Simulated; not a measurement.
# Cl2Pd4F10, PBE: a self-consistent calculation at fixed positions

Program: an electronic-structure code (development build), plane waves with its own PAW datasets. The cell is a known structure type with other elements put in, then strained and with its atoms displaced. It was generated, and needn't be a real material.

## Input

Lengths are in Å, energies in eV and positions fractional. Keys for the starting density, mixing and convergence are left out.

```yaml
crystal:
  lattice:
    - [-3.125842, 3.735839, 5.083532]
    - [6.175384, -0.030723, -0.023571]
    - [3.08857, 3.718864, -5.093604]
  atoms:
    - { symbol: Cl, position: [0.609704, 0.349203, 0.885302] }
    - { symbol: Cl, position: [0.33597, 0.592527, 0.132566] }
    - { symbol: Pd, position: [0.009966, 0.994245, 0.954351] }
    - { symbol: Pd, position: [0.513891, 0.996875, 0.49688] }
    - { symbol: Pd, position: [0.034294, 0.970094, 0.529415] }
    - { symbol: Pd, position: [0.003647, 0.492523, 0.508198] }
    - { symbol: F, position: [0.352902, 0.069137, 0.189636] }
    - { symbol: F, position: [0.655157, 0.936711, 0.801569] }
    - { symbol: F, position: [0.049984, 0.323268, 0.791639] }
    - { symbol: F, position: [0.729339, 0.885618, 0.432071] }
    - { symbol: F, position: [0.926013, 0.117262, 0.176632] }
    - { symbol: F, position: [0.30932, 0.625242, 0.547398] }
    - { symbol: F, position: [0.940801, 0.605794, 0.214156] }
    - { symbol: F, position: [0.309649, 0.08042, 0.560839] }
    - { symbol: F, position: [0.055842, 0.853166, 0.821887] }
    - { symbol: F, position: [0.671225, 0.370536, 0.433356] }
kpoints:
  mp_grid: { grid: [3, 4, 3], shift: [0.0, 0.5, 0.0] }
magnetization:
  spin_polarized: false
scf:
  occupations: { method: fermi_dirac }
  lower_state_search: "off"
hamiltonian:
  pseudopotentials: { kind: paw }
  xc: pbe
basis:
  ecutwfc: 420
```

## Result

- Free energy: -38114.4612 eV per cell, -2382.1538 eV per atom (its zero depends on the PAW datasets)
- Energy extrapolated to zero smearing: -38114.1791 eV per cell
- Valence electrons: 156
- k-points at the start of the run: 18
- Spin: not polarised

Electrons near each atom are the smooth valence density's integral over a sphere (radii in Å: Cl 1.28, Pd 1.40, F 0.96). The spheres may overlap, only waves up to 11 Å⁻¹ are summed, and the values aren't ionic charges.

| Atom | Electrons |
|---|---|
| Cl 1 | 5.93 |
| Cl 2 | 5.95 |
| Pd 3 | 17.95 |
| Pd 4 | 17.74 |
| Pd 5 | 18.57 |
| Pd 6 | 18.46 |
| F 7 | 6.68 |
| F 8 | 6.70 |
| F 9 | 6.92 |
| F 10 | 6.72 |
| F 11 | 6.58 |
| F 12 | 6.72 |
| F 13 | 6.75 |
| F 14 | 6.89 |
| F 15 | 6.93 |
| F 16 | 6.67 |

Long-wave Fourier components of the smooth valence density, as its integral over the cell times exp(-iG·r), in electrons:

| h k l | d, Å | Re | Im |
|---|---|---|---|
| 0 0 1 | 6.017 | -34.2 | 6.26 |
| 1 0 0 | 6.001 | 31.4 | -3.24 |
| 1 -1 -1 | 5.294 | 33.4 | -4.67 |
| 0 1 0 | 5.258 | 35.9 | 1.28 |
| 1 0 -1 | 5.077 | 5.18 | -6.55 |
| 1 -1 0 | 4.779 | -4.45 | -5.07 |
| 0 1 1 | 4.732 | -0.54 | 4.40 |
| 1 0 1 | 3.727 | 11.3 | 7.92 |
| 2 -1 -1 | 3.487 | -3.74 | -1.62 |
| 1 -1 -2 | 3.475 | -4.09 | -11.3 |
| 0 1 -1 | 3.473 | 0.58 | -11.8 |
| 1 1 0 | 3.448 | 0.67 | 3.21 |
| 1 -2 -1 | 3.087 | -23.5 | 7.22 |
| 1 0 -2 | 3.085 | 25.3 | -4.38 |

This state isn't known to be the ground state.
